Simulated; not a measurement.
# Pt6Y2, PBE: a self-consistent calculation at fixed positions

Program: an electronic-structure code (development build), plane waves with its own PAW datasets. The cell is strained, with displaced atoms. It was generated, and needn't be a real material.

## Input

Lengths are in Å, energies in eV and positions fractional. Keys for the starting density, mixing and convergence are left out.

```yaml
crystal:
  lattice:
    - [4.082334, -0.094124, -4.118193]
    - [0.049897, 3.990482, 0.14402]
    - [4.119026, 0.193917, 4.154885]
  atoms:
    - { symbol: Pt, position: [0.265385, 0.519312, 0.756696] }
    - { symbol: Pt, position: [0.743618, 0.513069, 0.259866] }
    - { symbol: Pt, position: [0.997514, 0.993095, 0.486211] }
    - { symbol: Pt, position: [0.506728, 0.033135, 0.998623] }
    - { symbol: Pt, position: [0.26662, 0.492919, 0.235473] }
    - { symbol: Pt, position: [0.76415, 0.48867, 0.779377] }
    - { symbol: "Y", position: [0.014566, 0.001476, 0.006748] }
    - { symbol: "Y", position: [0.480884, 0.987062, 0.508491] }
kpoints:
  mp_grid: { grid: [3, 5, 3], shift: [0.0, 0.5, 0.5] }
magnetization:
  spin_polarized: false
scf:
  occupations: { method: fermi_dirac }
  lower_state_search: "off"
hamiltonian:
  pseudopotentials: { kind: paw }
  xc: pbe
basis:
  ecutwfc: 420
```

## Result

- Free energy: -82842.2944 eV per cell, -10355.2868 eV per atom (its zero depends on the PAW datasets)
- Energy extrapolated to zero smearing: -82842.1928 eV per cell
- Valence electrons: 130
- k-points at the start of the run: 23
- Spin: not polarised

Electrons near each atom are the smooth valence density's integral over a sphere (radii in Å: Pt 1.40, Y 1.40). The spheres may overlap, only waves up to 11 Å⁻¹ are summed, and the values aren't ionic charges.

| Atom | Electrons |
|---|---|
| Pt 1 | 17.11 |
| Pt 2 | 17.04 |
| Pt 3 | 17.00 |
| Pt 4 | 17.14 |
| Pt 5 | 17.11 |
| Pt 6 | 17.06 |
| Y 7 | 9.25 |
| Y 8 | 9.23 |

Long-wave Fourier components of the smooth valence density, as its integral over the cell times exp(-iG·r), in electrons:

| h k l | d, Å | Re | Im |
|---|---|---|---|
| 0 0 1 | 5.840 | 4.03 | -1.31 |
| 1 0 0 | 5.796 | -2.30 | -0.86 |
| 1 0 -1 | 4.129 | -13.2 | 0.58 |
| 1 0 1 | 4.100 | -12.5 | 0.28 |
| 0 1 0 | 3.982 | -12.9 | -0.50 |
| 0 1 1 | 3.398 | -3.35 | -4.44 |
| 1 -1 0 | 3.333 | 1.16 | -2.91 |
| 1 1 0 | 3.233 | 2.94 | 1.52 |
| 0 1 -1 | 3.192 | -2.95 | -2.92 |
| 1 -1 -1 | 2.973 | -10.8 | 4.83 |
| 0 0 2 | 2.920 | -10.1 | 5.15 |
| 2 0 0 | 2.898 | -10.6 | 4.96 |
| 1 1 1 | 2.892 | -10.4 | 3.03 |
| 1 -1 1 | 2.822 | -11.1 | -7.59 |

This state isn't known to be the ground state.
